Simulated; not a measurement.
# F6TlCs3, a composed functional: a self-consistent calculation at fixed positions

Program: an electronic-structure code (development build), plane waves with its own PAW datasets. The cell is disordered. It was generated, and needn't be a real material.

## Input

Lengths are in Å, energies in eV and positions fractional. Keys for the starting density, mixing and convergence are left out.

```yaml
crystal:
  lattice:
    - [6.20245, -0.938098, 0.952221]
    - [0.85862, 6.493713, -0.165613]
    - [-0.139052, 0.081681, 5.748927]
  atoms:
    - { symbol: F, position: [0.236711, 0.461204, 0.024008] }
    - { symbol: F, position: [0.871449, 0.300934, 0.189408] }
    - { symbol: F, position: [0.444177, 0.466814, 0.809169] }
    - { symbol: F, position: [0.994452, 0.368788, 0.914817] }
    - { symbol: Tl, position: [0.483276, 0.137786, 0.911067] }
    - { symbol: F, position: [0.752689, 0.495589, 0.84831] }
    - { symbol: F, position: [0.575564, 0.803642, 0.879808] }
    - { symbol: Cs, position: [0.690844, 0.886195, 0.347319] }
    - { symbol: Cs, position: [0.105054, 0.788967, 0.795092] }
    - { symbol: Cs, position: [0.230266, 0.282142, 0.446521] }
kpoints:
  mp_grid: { grid: [3, 3, 3], shift: [0.5, 0.5, 0.0] }
magnetization:
  spin_polarized: false
scf:
  occupations: { method: methfessel_paxton, width: 0.0136 }
  lower_state_search: "off"
hamiltonian:
  pseudopotentials: { kind: paw }
  xc: { exchange: r2scan, correlation: pbe }
basis:
  ecutwfc: 500
```

## Result

- Free energy: -33364.3853 eV per cell, -3336.4385 eV per atom (its zero depends on the PAW datasets)
- Energy extrapolated to zero smearing: -33364.3854 eV per cell
- Valence electrons: 82
- k-points at the start of the run: 14
- Spin: not polarised

Electrons near each atom are the smooth valence density's integral over a sphere (radii in Å: F 0.96, Tl 1.40, Cs 1.40). The spheres may overlap, only waves up to 11 Å⁻¹ are summed, and the values aren't ionic charges.

| Atom | Electrons |
|---|---|
| F 1 | 6.70 |
| F 2 | 6.70 |
| F 3 | 6.70 |
| F 4 | 6.62 |
| Tl 5 | 11.26 |
| F 6 | 6.57 |
| F 7 | 6.72 |
| Cs 8 | 6.69 |
| Cs 9 | 6.70 |
| Cs 10 | 6.72 |

Long-wave Fourier components of the smooth valence density, as its integral over the cell times exp(-iG·r), in electrons:

| h k l | d, Å | Re | Im |
|---|---|---|---|
| 0 1 0 | 6.550 | -11.9 | -12.4 |
| 1 0 0 | 6.294 | -7.54 | 0.45 |
| 0 0 1 | 5.706 | 27.2 | 16.9 |
| 1 -1 0 | 4.586 | -3.02 | 8.58 |
| 1 0 1 | 4.515 | -0.97 | -9.10 |
| 1 1 0 | 4.492 | -15.1 | 0.47 |
| 0 1 -1 | 4.328 | -4.05 | 1.64 |
| 0 1 1 | 4.278 | -16.9 | -12.7 |
| 1 0 -1 | 3.989 | -8.31 | 10.9 |
| 1 -1 1 | 3.760 | 1.08 | 3.33 |
| 1 1 1 | 3.677 | -4.48 | 0.24 |
| 1 -1 -1 | 3.414 | -21.5 | -0.75 |
| 1 1 -1 | 3.399 | -3.41 | -2.67 |
| 0 2 0 | 3.275 | -0.67 | 17.1 |

This state isn't known to be the ground state.
